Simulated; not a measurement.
# V2O2Cl2, a composed functional: a self-consistent calculation at fixed positions

Program: an electronic-structure code (development build), plane waves with its own PAW datasets. The cell is a known structure type with other elements put in, then strained and with its atoms displaced. It was generated, and needn't be a real material.

## Input

Lengths are in Å, energies in eV and positions fractional. Keys for the starting density, mixing and convergence are left out.

```yaml
crystal:
  lattice:
    - [3.738648, 0.047056, 0.032749]
    - [0.042133, 3.329743, -0.065292]
    - [0.07309, -0.162748, 7.985284]
  atoms:
    - { symbol: V, position: [0.262324, 0.24426, 0.100417], spin: 2.0 }
    - { symbol: V, position: [0.743666, 0.757034, 0.89854], spin: -2.0 }
    - { symbol: O, position: [0.254515, 0.757166, 0.965811] }
    - { symbol: O, position: [0.76707, 0.216835, 0.027248] }
    - { symbol: Cl, position: [0.263623, 0.749027, 0.337745] }
    - { symbol: Cl, position: [0.747387, 0.24667, 0.677297] }
kpoints:
  mp_grid: { grid: [3, 3, 1], shift: [0, 0, 0] }
magnetization:
  spin_polarized: true
scf:
  occupations: { method: methfessel_paxton, width: 0.055 }
hamiltonian:
  pseudopotentials: { kind: paw }
  xc: { preset: r2scan0, exx: 0.166 }
basis:
  ecutwfc: 500
```

## Result

The hybrid ran on the mesh above. Its free energy and density were then corrected to a 5×5×3 mesh, by adding the change that an r2SCAN run showed between the two meshes.

- Free energy: -9143.3602 eV per cell, -1523.8934 eV per atom (its zero depends on the PAW datasets)
- Valence electrons: 52
- k-points at the start of the run: 5
- Spin: collinear
- Total spin moment of the cell: about 0.0 μB

Electrons near each atom are the smooth valence density's integral over a sphere (radii in Å: V 1.40, O 0.95, Cl 1.28). The spheres may overlap, only waves up to 11 Å⁻¹ are summed, and the values aren't ionic charges. The spin moments are the program's own, from other spheres that don't overlap.

| Atom | Electrons | Spin moment, μB |
|---|---|---|
| V 1 | 12.63 | 1.48 |
| V 2 | 12.95 | -1.41 |
| O 3 | 5.91 | 0.02 |
| O 4 | 5.93 | -0.02 |
| Cl 5 | 6.23 | 0.00 |
| Cl 6 | 6.27 | 0.00 |

Long-wave Fourier components of the smooth valence density, as its integral over the cell times exp(-iG·r), in electrons:

| h k l | d, Å | Re | Im |
|---|---|---|---|
| 0 0 1 | 7.979 | 24.3 | 0.61 |
| 0 0 2 | 3.990 | 10.2 | 0.98 |
| 1 0 0 | 3.737 | -1.18 | 0.03 |
| 1 0 1 | 3.409 | -16.2 | 0.65 |
| 1 0 -1 | 3.360 | 15.4 | 0.03 |
| 0 1 0 | 3.327 | 1.97 | 0.11 |
| 0 1 -1 | 3.116 | 6.80 | -0.28 |
| 0 1 1 | 3.028 | -3.49 | -0.24 |
| 1 0 2 | 2.753 | -6.34 | -0.58 |
| 1 0 -2 | 2.703 | 6.74 | -0.33 |
| 0 0 3 | 2.660 | 7.87 | -0.41 |
| 0 1 -2 | 2.607 | 22.9 | 0.50 |
| 1 1 0 | 2.517 | -1.28 | 0.34 |
| 0 1 2 | 2.506 | -19.8 | 0.06 |

This state isn't known to be the ground state. A hybrid can settle in a wrong state on a partly filled d or f shell, so these values are doubtful.
